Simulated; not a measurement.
# B3C2Y2, PBE: a self-consistent calculation at fixed positions

Program: an electronic-structure code (development build), plane waves with its own PAW datasets. The cell is disordered. It was generated, and needn't be a real material.

## Input

Lengths are in Å, energies in eV and positions fractional. Keys for the starting density, mixing and convergence are left out.

```yaml
crystal:
  lattice:
    - [4.935905, -0.114592, 0.312713]
    - [1.111265, 4.18576, -0.16404]
    - [-0.953416, -0.310707, 4.138549]
  atoms:
    - { symbol: B, position: [0.101958, 0.204906, 0.383396] }
    - { symbol: C, position: [0.733724, 0.243959, 0.322826] }
    - { symbol: C, position: [0.745494, 0.842143, 0.34113] }
    - { symbol: B, position: [0.134231, 0.893751, 0.96077] }
    - { symbol: B, position: [0.391228, 0.20967, 0.834526] }
    - { symbol: "Y", position: [0.334414, 0.656627, 0.457455] }
    - { symbol: "Y", position: [0.889572, 0.445533, 0.889738] }
kpoints:
  mp_grid: { grid: [4, 4, 4], shift: [0.5, 0.5, 0.5] }
magnetization:
  spin_polarized: false
scf:
  occupations: { method: fermi_dirac, width: 0.0501 }
  lower_state_search: "off"
hamiltonian:
  pseudopotentials: { kind: paw }
  xc: pbe
basis:
  ecutwfc: 420
```

## Result

- Free energy: -8658.9851 eV per cell, -1236.9979 eV per atom (its zero depends on the PAW datasets)
- Energy extrapolated to zero smearing: -8658.9733 eV per cell
- Valence electrons: 39
- k-points at the start of the run: 32
- Spin: not polarised

Electrons near each atom are the smooth valence density's integral over a sphere (radii in Å: B 1.15, C 1.06, Y 1.40). The spheres may overlap, only waves up to 11 Å⁻¹ are summed, and the values aren't ionic charges.

| Atom | Electrons |
|---|---|
| B 1 | 2.89 |
| C 2 | 3.72 |
| C 3 | 3.44 |
| B 4 | 2.63 |
| B 5 | 2.38 |
| Y 6 | 9.29 |
| Y 7 | 9.28 |

Long-wave Fourier components of the smooth valence density, as its integral over the cell times exp(-iG·r), in electrons:

| h k l | d, Å | Re | Im |
|---|---|---|---|
| 1 0 0 | 4.774 | 3.22 | 0.28 |
| 0 1 0 | 4.179 | -6.52 | 0.53 |
| 0 0 1 | 4.166 | -2.96 | -1.74 |
| 1 1 0 | 3.534 | 3.22 | -4.19 |
| 1 0 -1 | 3.358 | 4.94 | 1.98 |
| 0 1 -1 | 3.168 | -2.80 | -1.35 |
| 1 1 -1 | 3.021 | -8.77 | 0.36 |
| 1 0 1 | 2.958 | 6.46 | 6.10 |
| 1 -1 0 | 2.861 | -5.79 | 2.19 |
| 0 1 1 | 2.772 | 0.93 | -6.98 |
| 1 1 1 | 2.456 | -2.56 | -5.57 |
| 2 0 0 | 2.387 | -4.22 | 5.82 |
| 1 -1 1 | 2.374 | 2.05 | -7.98 |
| 1 -1 -1 | 2.342 | -4.79 | -4.47 |

This state isn't known to be the ground state.
